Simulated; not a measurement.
# Sb4Sm4, PBE: a self-consistent calculation at fixed positions

Program: an electronic-structure code (development build), plane waves with its own PAW datasets. The cell is strained, with displaced atoms. It was generated, and needn't be a real material.

## Input

Lengths are in Å, energies in eV and positions fractional. Keys for the starting density, mixing and convergence are left out.

```yaml
crystal:
  lattice:
    - [-3.138135, 6.173779, 3.292221]
    - [3.32692, -2.911239, 6.421927]
    - [3.214129, 3.059599, 0.130575]
  atoms:
    - { symbol: Sb, position: [0.00196, 0.978689, 0.014935] }
    - { symbol: Sb, position: [0.010517, 0.498177, 0.502866] }
    - { symbol: Sb, position: [0.514383, 0.758456, 0.734858] }
    - { symbol: Sb, position: [0.523706, 0.250494, 0.254687] }
    - { symbol: Sm, position: [0.247225, 0.380792, 0.880385] }
    - { symbol: Sm, position: [0.234065, 0.867844, 0.390553] }
    - { symbol: Sm, position: [0.742516, 0.117595, 0.634052] }
    - { symbol: Sm, position: [0.768752, 0.647475, 0.111627] }
kpoints:
  mp_grid: { grid: [3, 3, 4], shift: [0.5, 0.5, 0.0] }
magnetization:
  spin_polarized: true
scf:
  occupations: { method: fermi_dirac }
hamiltonian:
  pseudopotentials: { kind: paw }
  xc: pbe
basis:
  ecutwfc: 420
```

## Result

- Free energy: -58923.4067 eV per cell, -7365.4258 eV per atom (its zero depends on the PAW datasets)
- Energy extrapolated to zero smearing: -58922.9311 eV per cell
- Valence electrons: 124
- k-points at the start of the run: 19
- Spin: collinear
- Total spin moment of the cell: about -0.2 μB

Electrons near each atom are the smooth valence density's integral over a sphere (radii in Å: Sb 1.40, Sm 1.40). The spheres may overlap, only waves up to 11 Å⁻¹ are summed, and the values aren't ionic charges. The spin moments are the program's own, from other spheres that don't overlap.

| Atom | Electrons | Spin moment, μB |
|---|---|---|
| Sb 1 | 13.33 | 0.00 |
| Sb 2 | 13.28 | 0.01 |
| Sb 3 | 13.25 | -0.01 |
| Sb 4 | 13.23 | -0.01 |
| Sm 5 | 13.69 | -5.50 |
| Sm 6 | 13.73 | -5.47 |
| Sm 7 | 13.74 | 5.45 |
| Sm 8 | 13.75 | 5.45 |

Long-wave Fourier components of the smooth valence density, as its integral over the cell times exp(-iG·r), in electrons:

| h k l | d, Å | Re | Im |
|---|---|---|---|
| 0 1 0 | 7.688 | 1.72 | 4.28 |
| 1 0 0 | 7.299 | 2.82 | 2.16 |
| 1 -1 0 | 5.735 | -1.28 | -0.55 |
| 1 1 0 | 4.941 | -1.43 | 6.96 |
| 0 0 1 | 4.245 | -0.83 | 0.79 |
| 1 0 1 | 4.227 | 2.08 | -0.78 |
| 0 1 1 | 3.909 | -0.55 | 0.31 |
| 0 2 0 | 3.844 | -2.47 | 4.69 |
| 1 1 1 | 3.748 | 0.32 | -1.40 |
| 1 -1 1 | 3.662 | 0.62 | -2.20 |
| 2 0 0 | 3.650 | 0.20 | -7.51 |
| 1 -2 0 | 3.630 | 0.04 | -7.34 |
| 0 1 -1 | 3.549 | 0.46 | 1.18 |
| 2 -1 0 | 3.504 | 2.08 | -2.20 |

This state isn't known to be the ground state. An open f shell has many self-consistent states, and a run often ends in a higher one.
